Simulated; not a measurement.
# ScHf, a composed functional: a self-consistent calculation at fixed positions

Program: an electronic-structure code (development build), plane waves with its own PAW datasets. The cell is a known structure type with other elements put in, at an estimated volume. It was generated, and needn't be a real material.

## Input

Lengths are in Å, energies in eV and positions fractional. Keys for the starting density, mixing and convergence are left out.

```yaml
crystal:
  lattice:
    - [3.418262, 0.0, 0.0]
    - [0.0, 3.418262, 0.0]
    - [0.0, 0.0, 3.418262]
  atoms:
    - { symbol: Sc, position: [0.5, 0.5, 0.5] }
    - { symbol: Hf, position: [0.0, 0.0, 0.0] }
kpoints:
  mp_grid: { grid: [5, 5, 5], shift: [0.5, 0.5, 0.5] }
magnetization:
  spin_polarized: false
scf:
  occupations: { method: gaussian, width: 0.0204 }
  lower_state_search: "off"
hamiltonian:
  pseudopotentials: { kind: paw }
  xc: { exchange: { b88: 0.61, slater: 0.39 }, correlation: pbe }
basis:
  ecutwfc: 420
```

## Result

- Free energy: -17726.4635 eV per cell, -8863.2317 eV per atom (its zero depends on the PAW datasets)
- Energy extrapolated to zero smearing: -17726.4630 eV per cell
- Valence electrons: 37
- k-points at the start of the run: 10
- Spin: not polarised

Electrons near each atom are the smooth valence density's integral over a sphere (radii in Å: Sc 1.40, Hf 1.40). The spheres may overlap, only waves up to 11 Å⁻¹ are summed, and the values aren't ionic charges.

| Atom | Electrons |
|---|---|
| Sc 1 | 9.83 |
| Hf 2 | 24.13 |

Long-wave Fourier components of the smooth valence density, as its integral over the cell times exp(-iG·r), in electrons:

| h k l | d, Å | Re | Im |
|---|---|---|---|
| 0 0 1 | 3.418 | 11.8 | 0.00 |
| 0 1 0 | 3.418 | 11.8 | 0.00 |
| 1 0 0 | 3.418 | 11.8 | 0.00 |
| 0 1 1 | 2.417 | 19.8 | 0.00 |
| 0 1 -1 | 2.417 | 19.8 | 0.00 |
| 1 0 1 | 2.417 | 19.8 | 0.00 |
| 1 0 -1 | 2.417 | 19.8 | 0.00 |
| 1 1 0 | 2.417 | 19.8 | 0.00 |
| 1 -1 0 | 2.417 | 19.8 | 0.00 |
| 1 1 1 | 1.974 | 7.95 | 0.00 |
| 1 1 -1 | 1.974 | 7.95 | 0.00 |
| 1 -1 1 | 1.974 | 7.95 | 0.00 |
| 1 -1 -1 | 1.974 | 7.95 | 0.00 |
| 0 0 2 | 1.709 | 13.1 | 0.00 |

This state isn't known to be the ground state.
